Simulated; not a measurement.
# Co4Dy2, PBE: a self-consistent calculation at fixed positions

Program: an electronic-structure code (development build), plane waves with its own PAW datasets. The cell is a known structure type with other elements put in, at an estimated volume. It was generated, and needn't be a real material.

## Input

Lengths are in Å, energies in eV and positions fractional. Keys for the starting density, mixing and convergence are left out.

```yaml
crystal:
  lattice:
    - [0.0, 3.641921, 3.641921]
    - [3.641921, 0.0, 3.641921]
    - [3.641921, 3.641921, 0.0]
  atoms:
    - { symbol: Co, position: [0.625, 0.625, 0.625] }
    - { symbol: Co, position: [0.125, 0.625, 0.625] }
    - { symbol: Co, position: [0.625, 0.625, 0.125] }
    - { symbol: Co, position: [0.625, 0.125, 0.625] }
    - { symbol: Dy, position: [0.0, 0.0, 0.0] }
    - { symbol: Dy, position: [0.25, 0.25, 0.25] }
kpoints:
  mp_grid: { grid: [4, 4, 4], shift: [0.0, 0.0, 0.0] }
magnetization:
  spin_polarized: false
scf:
  occupations: { method: cold, width: 0.0894 }
  lower_state_search: "off"
hamiltonian:
  pseudopotentials: { kind: paw }
  xc: pbe
basis:
  ecutwfc: 420
```

## Result

- Free energy: -41707.7225 eV per cell, -6951.2871 eV per atom (its zero depends on the PAW datasets)
- Energy extrapolated to zero smearing: -41707.7131 eV per cell
- Valence electrons: 108
- k-points at the start of the run: 8
- Spin: not polarised

Electrons near each atom are the smooth valence density's integral over a sphere (radii in Å: Co 1.39, Dy 1.40). The spheres may overlap, only waves up to 11 Å⁻¹ are summed, and the values aren't ionic charges.

| Atom | Electrons |
|---|---|
| Co 1 | 16.67 |
| Co 2 | 16.67 |
| Co 3 | 16.67 |
| Co 4 | 16.67 |
| Dy 5 | 18.08 |
| Dy 6 | 18.08 |

Long-wave Fourier components of the smooth valence density, as its integral over the cell times exp(-iG·r), in electrons:

| h k l | d, Å | Re | Im |
|---|---|---|---|
| 0 0 1 | 4.205 | -5.04 | 5.04 |
| 0 1 0 | 4.205 | -5.04 | 5.04 |
| 1 0 0 | 4.205 | -5.04 | 5.04 |
| 1 1 1 | 4.205 | -5.04 | -5.04 |
| 0 1 -1 | 2.575 | 22.4 | 0.00 |
| 1 0 -1 | 2.575 | 22.4 | 0.00 |
| 1 1 2 | 2.575 | 22.4 | 0.00 |
| 1 2 1 | 2.575 | 22.4 | 0.00 |
| 1 -1 0 | 2.575 | 22.4 | 0.00 |
| 2 1 1 | 2.575 | 22.4 | 0.00 |
| 0 1 2 | 2.196 | 24.2 | 24.2 |
| 0 2 1 | 2.196 | 24.2 | 24.2 |
| 1 0 2 | 2.196 | 24.2 | 24.2 |
| 1 1 -1 | 2.196 | 24.2 | -24.2 |

This state isn't known to be the ground state.
